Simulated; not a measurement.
# CeCuGa3, PBE: a self-consistent calculation at fixed positions

Program: an electronic-structure code (development build), plane waves with its own PAW datasets. The cell is a known structure type with other elements put in, then strained and with its atoms displaced. It was generated, and needn't be a real material.

## Input

Lengths are in Å, energies in eV and positions fractional. Keys for the starting density, mixing and convergence are left out.

```yaml
crystal:
  lattice:
    - [0.040833, 4.345973, -0.010877]
    - [4.351311, 0.040833, -0.028828]
    - [2.231768, 2.206872, -5.321505]
  atoms:
    - { symbol: Ce, position: [0.596365, 0.58501, 0.817794] }
    - { symbol: Cu, position: [0.176934, 0.180762, 0.638966] }
    - { symbol: Ga, position: [0.924148, 0.963752, 0.080855] }
    - { symbol: Ga, position: [0.796187, 0.268875, 0.370471] }
    - { symbol: Ga, position: [0.289753, 0.829665, 0.346791] }
kpoints:
  mp_grid: { grid: [5, 5, 4], shift: [0.5, 0.5, 0.0] }
magnetization:
  spin_polarized: false
scf:
  occupations: { method: fermi_dirac }
  lower_state_search: "off"
hamiltonian:
  pseudopotentials: { kind: paw }
  xc: pbe
basis:
  ecutwfc: 420
```

## Result

- Free energy: -24551.8847 eV per cell, -4910.3769 eV per atom (its zero depends on the PAW datasets)
- Energy extrapolated to zero smearing: -24551.7569 eV per cell
- Valence electrons: 70
- k-points at the start of the run: 51
- Spin: not polarised

Electrons near each atom are the smooth valence density's integral over a sphere (radii in Å: Ce 1.40, Cu 1.40, Ga 1.40). The spheres may overlap, only waves up to 11 Å⁻¹ are summed, and the values aren't ionic charges.

| Atom | Electrons |
|---|---|
| Ce 1 | 9.27 |
| Cu 2 | 18.65 |
| Ga 3 | 12.23 |
| Ga 4 | 12.08 |
| Ga 5 | 12.06 |

Long-wave Fourier components of the smooth valence density, as its integral over the cell times exp(-iG·r), in electrons:

| h k l | d, Å | Re | Im |
|---|---|---|---|
| 0 0 1 | 5.301 | -12.0 | -2.01 |
| 0 1 1 | 4.044 | 9.38 | 6.63 |
| 1 0 1 | 4.028 | 9.59 | 9.96 |
| 1 0 0 | 4.014 | 11.4 | -6.04 |
| 0 1 0 | 4.006 | 15.0 | -10.1 |
| 1 1 1 | 3.104 | 11.0 | -3.50 |
| 1 -1 0 | 3.046 | 10.2 | 1.57 |
| 0 1 2 | 2.761 | -6.59 | -12.8 |
| 1 0 2 | 2.748 | -5.33 | -9.26 |
| 1 0 -1 | 2.735 | -7.68 | 13.4 |
| 0 1 -1 | 2.725 | -8.25 | 17.3 |
| 1 1 2 | 2.694 | 6.79 | 27.0 |
| 1 1 0 | 2.663 | 13.3 | -17.6 |
| 0 0 2 | 2.651 | -3.71 | -1.68 |

This state isn't known to be the ground state.
